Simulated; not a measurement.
# K2NaF6Mo, a composed functional +U: a self-consistent calculation at fixed positions

Program: an electronic-structure code (development build), plane waves with its own PAW datasets. The cell matches entry 1527543 of the Crystallography Open Database, at 1.002 times its volume per atom.

## Input

Lengths are in Å, energies in eV and positions fractional. Keys for the starting density, mixing and convergence are left out.

```yaml
crystal:
  lattice:
    - [0.0, 4.25341, 4.25341]
    - [4.25341, 0.0, 4.25341]
    - [4.25341, 4.25341, 0.0]
  atoms:
    - { symbol: K, position: [0.25, 0.25, 0.25] }
    - { symbol: K, position: [0.75, 0.75, 0.75] }
    - { symbol: Na, position: [0.5, 0.5, 0.5] }
    - { symbol: F, position: [0.76, 0.24, 0.24] }
    - { symbol: F, position: [0.24, 0.76, 0.24] }
    - { symbol: F, position: [0.24, 0.76, 0.76] }
    - { symbol: F, position: [0.76, 0.24, 0.76] }
    - { symbol: F, position: [0.24, 0.24, 0.76] }
    - { symbol: F, position: [0.76, 0.76, 0.24] }
    - { symbol: Mo, position: [0.0, 0.0, 0.0] }
kpoints:
  mp_grid: { grid: [4, 4, 4], shift: [0.0, 0.0, 0.0] }
magnetization:
  spin_polarized: false
scf:
  occupations: { method: fermi_dirac, width: 0.0265 }
  lower_state_search: "off"
hamiltonian:
  pseudopotentials: { kind: paw }
  xc: { exchange: { rpbe: 0.69, pbe: 0.31 }, correlation: pbe }
  hubbard: { projectors: atomic, sites: [{ species: Mo, l: d, u_eff: 3.8 }] }
basis:
  ecutwfc: 420
```

## Result

- Free energy: -14392.8563 eV per cell, -1439.2856 eV per atom (its zero depends on the PAW datasets)
- Energy extrapolated to zero smearing: -14392.8144 eV per cell
- Valence electrons: 83
- k-points at the start of the run: 8
- Spin: not polarised

Electrons near each atom are the smooth valence density's integral over a sphere (radii in Å: K 1.40, Na 1.40, F 0.96, Mo 1.40). The spheres may overlap, only waves up to 11 Å⁻¹ are summed, and the values aren't ionic charges.

| Atom | Electrons |
|---|---|
| K 1 | 7.80 |
| K 2 | 7.80 |
| Na 3 | 8.57 |
| F 4 | 6.73 |
| F 5 | 6.73 |
| F 6 | 6.73 |
| F 7 | 6.73 |
| F 8 | 6.73 |
| F 9 | 6.73 |
| Mo 10 | 12.92 |

Eigenvalues of the Hubbard occupation matrices (for one spin):

- Mo 10 4d: 0.41 0.41 0.65 0.65 0.65

Long-wave Fourier components of the smooth valence density, as its integral over the cell times exp(-iG·r), in electrons:

| h k l | d, Å | Re | Im |
|---|---|---|---|
| 0 0 1 | 4.911 | 5.43 | 0.00 |
| 0 1 0 | 4.911 | 5.43 | 0.00 |
| 1 0 0 | 4.911 | 5.43 | 0.00 |
| 1 1 1 | 4.911 | 5.43 | 0.00 |
| 0 1 1 | 4.253 | 17.3 | 0.00 |
| 1 0 1 | 4.253 | 17.3 | 0.00 |
| 1 1 0 | 4.253 | 17.3 | 0.00 |
| 0 1 -1 | 3.008 | 13.6 | 0.00 |
| 1 0 -1 | 3.008 | 13.6 | 0.00 |
| 1 1 2 | 3.008 | 13.6 | 0.00 |
| 1 -1 0 | 3.008 | 13.6 | 0.00 |
| 1 2 1 | 3.008 | 13.6 | 0.00 |
| 2 1 1 | 3.008 | 13.6 | 0.00 |
| 0 1 2 | 2.565 | -0.37 | 0.00 |

A later search on this cell and these settings reached a state 58 meV per atom lower, so the state above isn't the ground state.
